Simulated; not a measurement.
# Ge2, PBE: a self-consistent calculation at fixed positions

Program: an electronic-structure code (development build), plane waves with its own PAW datasets. The system is an isolated atom, molecule or cluster in a periodic box.

## Input

Lengths are in Å, energies in eV and positions fractional. Keys for the starting density, mixing and convergence are left out.

```yaml
crystal:
  lattice:
    - [9.841154, 0.0, 0.0]
    - [0.0, 9.637215, 0.0]
    - [0.0, 0.0, 7.972651]
  atoms:
    - { symbol: Ge, position: [0.647804, 0.997187, 0.768971] }
    - { symbol: Ge, position: [0.436523, 0.004364, 0.933404] }
kpoints:
  mp_grid: { grid: [1, 1, 1], shift: [0.0, 0.0, 0.0] }
magnetization:
  spin_polarized: false
scf:
  occupations: { method: fermi_dirac }
  lower_state_search: "off"
hamiltonian:
  pseudopotentials: { kind: paw }
  xc: pbe
basis:
  ecutwfc: 420
```

## Result

- Free energy: -8585.4060 eV per cell, -4292.7030 eV per atom (its zero depends on the PAW datasets)
- Energy extrapolated to zero smearing: -8585.2316 eV per cell
- Valence electrons: 28
- k-points at the start of the run: 1
- Spin: not polarised

Electrons near each atom are the smooth valence density's integral over a sphere (radii in Å: Ge 1.40). The spheres may overlap, only waves up to 11 Å⁻¹ are summed, and the values aren't ionic charges.

| Atom | Electrons |
|---|---|
| Ge 1 | 12.52 |
| Ge 2 | 12.52 |

Long-wave Fourier components of the smooth valence density, as its integral over the cell times exp(-iG·r), in electrons:

| h k l | d, Å | Re | Im |
|---|---|---|---|
| 1 0 0 | 9.841 | -20.3 | 5.50 |
| 0 1 0 | 9.637 | 26.7 | -0.13 |
| 0 0 1 | 7.973 | 13.5 | 18.3 |
| 1 1 0 | 6.886 | -19.7 | 5.45 |
| 1 -1 0 | 6.886 | -19.1 | 5.07 |
| 1 0 1 | 6.195 | -19.5 | -15.4 |
| 1 0 -1 | 6.195 | -3.45 | 8.86 |
| 0 1 1 | 6.143 | 12.8 | 17.2 |
| 0 1 -1 | 6.143 | 13.0 | -17.8 |
| 1 1 1 | 5.211 | -18.8 | -14.8 |
| 1 1 -1 | 5.211 | -3.44 | 8.99 |
| 1 -1 1 | 5.211 | -18.6 | -14.9 |
| 1 -1 -1 | 5.211 | -3.16 | 8.02 |
| 2 0 0 | 4.921 | 4.91 | -2.88 |

This state isn't known to be the ground state.
